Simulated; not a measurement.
# Ga2MnCo, r2SCAN: a self-consistent calculation at fixed positions

Program: an electronic-structure code (development build), plane waves with its own PAW datasets. The cell is disordered. It was generated, and needn't be a real material.

## Input

Lengths are in Å, energies in eV and positions fractional. Keys for the starting density, mixing and convergence are left out.

```yaml
crystal:
  lattice:
    - [3.760193, 0.156721, -0.567823]
    - [0.354138, 4.06329, 0.341284]
    - [0.046227, 0.304416, 3.419334]
  atoms:
    - { symbol: Ga, position: [0.108289, 0.228649, 0.91655] }
    - { symbol: Ga, position: [0.520289, 0.149079, 0.488752] }
    - { symbol: Mn, position: [0.070922, 0.783392, 0.546947] }
    - { symbol: Co, position: [0.636103, 0.608013, 0.041842] }
kpoints:
  mp_grid: { grid: [5, 5, 5], shift: [0.0, 0.0, 0.5] }
magnetization:
  spin_polarized: false
scf:
  occupations: { method: fermi_dirac }
  lower_state_search: "off"
hamiltonian:
  pseudopotentials: { kind: paw }
  xc: r2scan
basis:
  ecutwfc: 500
```

## Result

- Free energy: -16613.2671 eV per cell, -4153.3168 eV per atom (its zero depends on the PAW datasets)
- Energy extrapolated to zero smearing: -16613.1820 eV per cell
- Valence electrons: 58
- k-points at the start of the run: 63
- Spin: not polarised

Electrons near each atom are the smooth valence density's integral over a sphere (radii in Å: Ga 1.40, Mn 1.40, Co 1.39). The spheres may overlap, only waves up to 11 Å⁻¹ are summed, and the values aren't ionic charges.

| Atom | Electrons |
|---|---|
| Ga 1 | 12.70 |
| Ga 2 | 12.66 |
| Mn 3 | 14.83 |
| Co 4 | 16.78 |

Long-wave Fourier components of the smooth valence density, as its integral over the cell times exp(-iG·r), in electrons:

| h k l | d, Å | Re | Im |
|---|---|---|---|
| 0 1 0 | 3.992 | -1.01 | 2.05 |
| 1 0 0 | 3.736 | -0.68 | 0.37 |
| 0 0 1 | 3.341 | 0.94 | 3.95 |
| 1 1 0 | 2.941 | -2.27 | -4.19 |
| 0 1 1 | 2.842 | -12.5 | 0.85 |
| 1 0 -1 | 2.707 | -8.06 | -1.62 |
| 1 -1 0 | 2.555 | 9.53 | -11.4 |
| 0 1 -1 | 2.352 | -16.4 | -4.90 |
| 1 0 1 | 2.319 | 4.36 | 13.9 |
| 1 -1 -1 | 2.297 | 23.3 | 16.3 |
| 1 1 1 | 2.228 | -5.13 | -28.8 |
| 1 1 -1 | 2.188 | -3.22 | -27.7 |
| 0 2 0 | 1.996 | -13.4 | -14.7 |
| 0 2 1 | 1.878 | 1.72 | -11.8 |

This state isn't known to be the ground state.
